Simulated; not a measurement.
# Cl4BiAg2S2, r2SCAN: a self-consistent calculation at fixed positions

Program: an electronic-structure code (development build), plane waves with its own PAW datasets. The cell is a crystal's, with a point defect. It was generated, and needn't be a real material.

## Input

Lengths are in Å, energies in eV and positions fractional. Keys for the starting density, mixing and convergence are left out.

```yaml
crystal:
  lattice:
    - [3.998502, 0.000864, 0.006237]
    - [1.997759, -6.916566, -0.02856]
    - [-0.013859, -0.040771, -8.873362]
  atoms:
    - { symbol: Cl, position: [0.339266, 0.300561, 0.439641] }
    - { symbol: Cl, position: [0.683136, 0.663756, 0.926717] }
    - { symbol: Cl, position: [0.666536, 0.676511, 0.56254] }
    - { symbol: Cl, position: [0.347178, 0.336497, 0.060738] }
    - { symbol: Bi, position: [0.73615, 0.564066, 0.25643] }
    - { symbol: Ag, position: [0.010341, 0.960921, 0.510839] }
    - { symbol: Ag, position: [0.049521, 0.008634, 0.985086] }
    - { symbol: S, position: [0.979721, 0.140336, 0.752515] }
    - { symbol: S, position: [0.042923, 0.864313, 0.240189] }
kpoints:
  mp_grid: { grid: [5, 3, 2], shift: [0.5, 0.0, 0.5] }
magnetization:
  spin_polarized: false
scf:
  occupations: { method: fermi_dirac }
  lower_state_search: "off"
hamiltonian:
  pseudopotentials: { kind: paw }
  xc: r2scan
basis:
  ecutwfc: 500
```

## Result

- Free energy: -33766.7716 eV per cell, -3751.8635 eV per atom (its zero depends on the PAW datasets)
- Energy extrapolated to zero smearing: -33766.6333 eV per cell
- Valence electrons: 93
- k-points at the start of the run: 15
- Spin: not polarised

Electrons near each atom are the smooth valence density's integral over a sphere (radii in Å: Cl 1.28, Bi 1.40, Ag 1.40, S 1.32). The spheres may overlap, only waves up to 11 Å⁻¹ are summed, and the values aren't ionic charges.

| Atom | Electrons |
|---|---|
| Cl 1 | 6.11 |
| Cl 2 | 6.05 |
| Cl 3 | 6.11 |
| Cl 4 | 6.11 |
| Bi 5 | 12.42 |
| Ag 6 | 17.82 |
| Ag 7 | 17.94 |
| S 8 | 5.09 |
| S 9 | 5.24 |

Long-wave Fourier components of the smooth valence density, as its integral over the cell times exp(-iG·r), in electrons:

| h k l | d, Å | Re | Im |
|---|---|---|---|
| 0 0 1 | 8.873 | -0.34 | -10.0 |
| 0 1 0 | 6.917 | 17.8 | 7.84 |
| 0 1 1 | 5.480 | 3.21 | 8.00 |
| 0 1 -1 | 5.431 | -3.78 | -17.3 |
| 0 0 2 | 4.436 | 25.9 | 1.74 |
| 1 0 0 | 3.842 | 25.1 | 4.09 |
| 1 1 0 | 3.841 | 20.4 | -11.9 |
| 0 1 2 | 3.750 | 27.2 | -1.52 |
| 0 1 -2 | 3.719 | 25.6 | -1.74 |
| 1 0 -1 | 3.533 | -2.59 | -6.76 |
| 1 1 -1 | 3.525 | -0.76 | -10.6 |
| 1 1 1 | 3.524 | 1.77 | -1.99 |
| 1 0 1 | 3.518 | 2.28 | -0.31 |
| 0 2 0 | 3.458 | 21.1 | -2.05 |

This state isn't known to be the ground state.
